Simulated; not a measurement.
# I4Au4Eu4, r2SCAN +U: a self-consistent calculation at fixed positions

Program: an electronic-structure code (development build), plane waves with its own PAW datasets. The cell is a known structure type with other elements put in, at an estimated volume. It was generated, and needn't be a real material.

## Input

Lengths are in Å, energies in eV and positions fractional. Keys for the starting density, mixing and convergence are left out.

```yaml
crystal:
  lattice:
    - [8.215412, 0.0, 0.0]
    - [0.0, 4.901724, 0.0]
    - [0.0, 0.0, 9.557813]
  atoms:
    - { symbol: I, position: [0.1453, 0.25, 0.062] }
    - { symbol: I, position: [0.3547, 0.75, 0.562] }
    - { symbol: I, position: [0.6453, 0.25, 0.438] }
    - { symbol: I, position: [0.8547, 0.75, 0.938] }
    - { symbol: Au, position: [0.26111, 0.25, 0.37497] }
    - { symbol: Au, position: [0.23889, 0.75, 0.87497] }
    - { symbol: Au, position: [0.76111, 0.25, 0.12503] }
    - { symbol: Au, position: [0.73889, 0.75, 0.62503] }
    - { symbol: Eu, position: [0.03654, 0.25, 0.68344] }
    - { symbol: Eu, position: [0.46346, 0.75, 0.18344] }
    - { symbol: Eu, position: [0.53654, 0.25, 0.81656] }
    - { symbol: Eu, position: [0.96346, 0.75, 0.31656] }
kpoints:
  mp_grid: { grid: [3, 4, 2], shift: [0.5, 0.0, 0.5] }
magnetization:
  spin_polarized: false
scf:
  occupations: { method: fermi_dirac }
hamiltonian:
  pseudopotentials: { kind: paw }
  xc: r2scan
  hubbard:
    projectors: all-electron-ortho-atomic
    sites: [{ species: Au, l: d, u_eff: 7.99 }]
basis:
  ecutwfc: 500
```

## Result

- Free energy: -117860.6338 eV per cell, -9821.7195 eV per atom (its zero depends on the PAW datasets)
- Energy extrapolated to zero smearing: -117860.3005 eV per cell
- Valence electrons: 212
- k-points at the start of the run: 6
- Spin: not polarised

Electrons near each atom are the smooth valence density's integral over a sphere (radii in Å: I 1.40, Au 1.40, Eu 1.40). The spheres may overlap, only waves up to 11 Å⁻¹ are summed, and the values aren't ionic charges.

| Atom | Electrons |
|---|---|
| I 1 | 15.08 |
| I 2 | 15.08 |
| I 3 | 15.08 |
| I 4 | 15.08 |
| Au 5 | 17.89 |
| Au 6 | 17.89 |
| Au 7 | 17.89 |
| Au 8 | 17.89 |
| Eu 9 | 14.62 |
| Eu 10 | 14.62 |
| Eu 11 | 14.62 |
| Eu 12 | 14.62 |

Eigenvalues of the Hubbard occupation matrices (for one spin):

- Au 5 5d: 0.99 0.99 0.99 0.99 0.99
- Au 6 5d: 0.99 0.99 0.99 0.99 0.99
- Au 7 5d: 0.99 0.99 0.99 0.99 0.99
- Au 8 5d: 0.99 0.99 0.99 0.99 0.99

Long-wave Fourier components of the smooth valence density, as its integral over the cell times exp(-iG·r), in electrons:

| h k l | d, Å | Re | Im |
|---|---|---|---|
| 1 0 1 | 6.230 | 14.1 | 0.00 |
| 1 0 -1 | 6.230 | 14.1 | 0.00 |
| 0 0 2 | 4.779 | 3.91 | 0.00 |
| 0 1 1 | 4.362 | -17.4 | 0.00 |
| 0 1 -1 | 4.362 | 17.4 | 0.00 |
| 1 0 2 | 4.131 | 22.5 | 0.00 |
| 1 0 -2 | 4.131 | -22.5 | 0.00 |
| 2 0 0 | 4.108 | -27.8 | 0.00 |
| 1 1 1 | 3.852 | 8.73 | 0.00 |
| 1 1 -1 | 3.852 | 8.73 | 0.00 |
| 1 -1 1 | 3.852 | -8.73 | 0.00 |
| 1 -1 -1 | 3.852 | -8.73 | 0.00 |
| 2 0 1 | 3.774 | 6.16 | 0.00 |
| 2 0 -1 | 3.774 | -6.16 | 0.00 |

This state isn't known to be the ground state.
